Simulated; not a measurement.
# BiAgCs2Br6, a composed functional: a self-consistent calculation at fixed positions

Program: an electronic-structure code (development build), plane waves with its own PAW datasets. The cell is strained, with displaced atoms. It was generated, and needn't be a real material.

## Input

Lengths are in Å, energies in eV and positions fractional. Keys for the starting density, mixing and convergence are left out.

```yaml
crystal:
  lattice:
    - [-0.127178, 5.831998, 5.849355]
    - [5.439329, -0.06751, 5.789687]
    - [5.475695, 5.808696, -0.103876]
  atoms:
    - { symbol: Bi, position: [0.005653, 0.004657, 0.991369] }
    - { symbol: Ag, position: [0.516762, 0.515116, 0.498646] }
    - { symbol: Cs, position: [0.212911, 0.248225, 0.266228] }
    - { symbol: Cs, position: [0.740419, 0.762021, 0.745221] }
    - { symbol: Br, position: [0.259057, 0.767076, 0.253269] }
    - { symbol: Br, position: [0.23073, 0.76879, 0.765904] }
    - { symbol: Br, position: [0.704643, 0.261836, 0.767366] }
    - { symbol: Br, position: [0.724335, 0.238318, 0.268277] }
    - { symbol: Br, position: [0.259217, 0.279052, 0.729935] }
    - { symbol: Br, position: [0.756834, 0.742036, 0.230826] }
kpoints:
  mp_grid: { grid: [2, 2, 2], shift: [0, 0, 0] }
magnetization:
  spin_polarized: false
scf:
  occupations: { method: fermi_dirac, width: 0.0769 }
hamiltonian:
  pseudopotentials: { kind: paw }
  xc:
    exchange: pbe
    correlation: pbe
    exx: [{ coeff: 0.327, omega: 0.492 }, { coeff: 0.059 }]
basis:
  ecutwfc: 420
```

## Result

The hybrid ran on the mesh above. Its free energy and density were then corrected to a 3×3×3 mesh, by adding the change that a PBE run showed between the two meshes.

- Free energy: -48073.0831 eV per cell, -4807.3083 eV per atom (its zero depends on the PAW datasets)
- Valence electrons: 94
- k-points at the start of the run: 8
- Spin: not polarised

Electrons near each atom are the smooth valence density's integral over a sphere (radii in Å: Bi 1.40, Ag 1.40, Cs 1.40, Br 1.40). The spheres may overlap, only waves up to 11 Å⁻¹ are summed, and the values aren't ionic charges.

| Atom | Electrons |
|---|---|
| Bi 1 | 12.54 |
| Ag 2 | 17.90 |
| Cs 3 | 6.68 |
| Cs 4 | 6.67 |
| Br 5 | 6.06 |
| Br 6 | 6.17 |
| Br 7 | 6.08 |
| Br 8 | 6.10 |
| Br 9 | 6.05 |
| Br 10 | 6.08 |

Long-wave Fourier components of the smooth valence density, as its integral over the cell times exp(-iG·r), in electrons:

| h k l | d, Å | Re | Im |
|---|---|---|---|
| 1 0 0 | 6.714 | -5.71 | 1.35 |
| 0 0 1 | 6.674 | -5.13 | 0.47 |
| 0 1 0 | 6.617 | -4.01 | 1.18 |
| 1 1 1 | 6.513 | -7.03 | 3.04 |
| 1 1 0 | 5.870 | 26.9 | -2.67 |
| 1 0 1 | 5.853 | 27.3 | -2.17 |
| 0 1 1 | 5.519 | 26.9 | 0.03 |
| 0 1 -1 | 4.161 | 25.9 | 0.32 |
| 2 1 1 | 4.128 | 25.1 | -1.66 |
| 1 0 -1 | 4.080 | 25.3 | -0.02 |
| 1 -1 0 | 4.048 | 25.7 | -1.61 |
| 1 1 2 | 3.983 | 25.1 | 0.95 |
| 1 2 1 | 3.964 | 24.8 | -4.70 |
| 1 1 -1 | 3.549 | -1.44 | 1.82 |

This state isn't known to be the ground state.
